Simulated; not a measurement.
# LuSnAu, a composed functional: a self-consistent calculation at fixed positions

Program: an electronic-structure code (development build), plane waves with its own PAW datasets. The cell is a crystal's, with a point defect. It was generated, and needn't be a real material.

## Input

Lengths are in Å, energies in eV and positions fractional. Keys for the starting density, mixing and convergence are left out.

```yaml
crystal:
  lattice:
    - [-0.016809, 3.338793, 3.341463]
    - [3.295378, 0.01831, 3.306344]
    - [3.286994, 3.29529, 0.026694]
  atoms:
    - { symbol: Lu, position: [0.00558, 0.006323, 0.025521] }
    - { symbol: Sn, position: [0.502508, 0.530575, 0.491385] }
    - { symbol: Au, position: [0.24746, 0.268054, 0.230964] }
kpoints:
  mp_grid: { grid: [5, 5, 5], shift: [0.0, 0.5, 0.0] }
magnetization:
  spin_polarized: false
scf:
  occupations: { method: fermi_dirac }
  lower_state_search: "off"
hamiltonian:
  pseudopotentials: { kind: paw }
  xc: { exchange: { rpbe: 0.16, slater: 0.84 }, correlation: lda }
basis:
  ecutwfc: 420
```

## Result

- Free energy: -33389.5889 eV per cell, -11129.8630 eV per atom (its zero depends on the PAW datasets)
- Energy extrapolated to zero smearing: -33389.5841 eV per cell
- Valence electrons: 58
- k-points at the start of the run: 63
- Spin: not polarised

Electrons near each atom are the smooth valence density's integral over a sphere (radii in Å: Lu 1.40, Sn 1.40, Au 1.40). The spheres may overlap, only waves up to 11 Å⁻¹ are summed, and the values aren't ionic charges.

| Atom | Electrons |
|---|---|
| Lu 1 | 22.93 |
| Sn 2 | 12.36 |
| Au 3 | 18.07 |

Long-wave Fourier components of the smooth valence density, as the integral over the cell of the density times exp(-iG·r), in electrons:

| h k l | d, Å | Re | Im |
|---|---|---|---|
| 1 0 0 | 3.854 | 9.81 | -14.6 |
| 1 1 1 | 3.828 | 8.83 | 11.0 |
| 0 1 0 | 3.800 | 8.14 | -12.7 |
| 0 0 1 | 3.787 | 11.0 | -17.4 |
| 1 1 0 | 3.310 | 14.1 | -1.95 |
| 1 0 1 | 3.307 | 14.0 | -4.90 |
| 0 1 1 | 3.300 | 13.8 | -4.89 |
| 2 1 1 | 2.362 | 29.3 | -4.61 |
| 1 -1 0 | 2.345 | 29.5 | 2.33 |
| 1 0 -1 | 2.340 | 29.5 | 0.46 |
| 1 2 1 | 2.334 | 28.6 | -6.84 |
| 1 1 2 | 2.327 | 28.2 | -4.93 |
| 0 1 -1 | 2.318 | 28.8 | -1.81 |
| 2 0 1 | 2.009 | 5.99 | 3.86 |

This state isn't known to be the ground state.
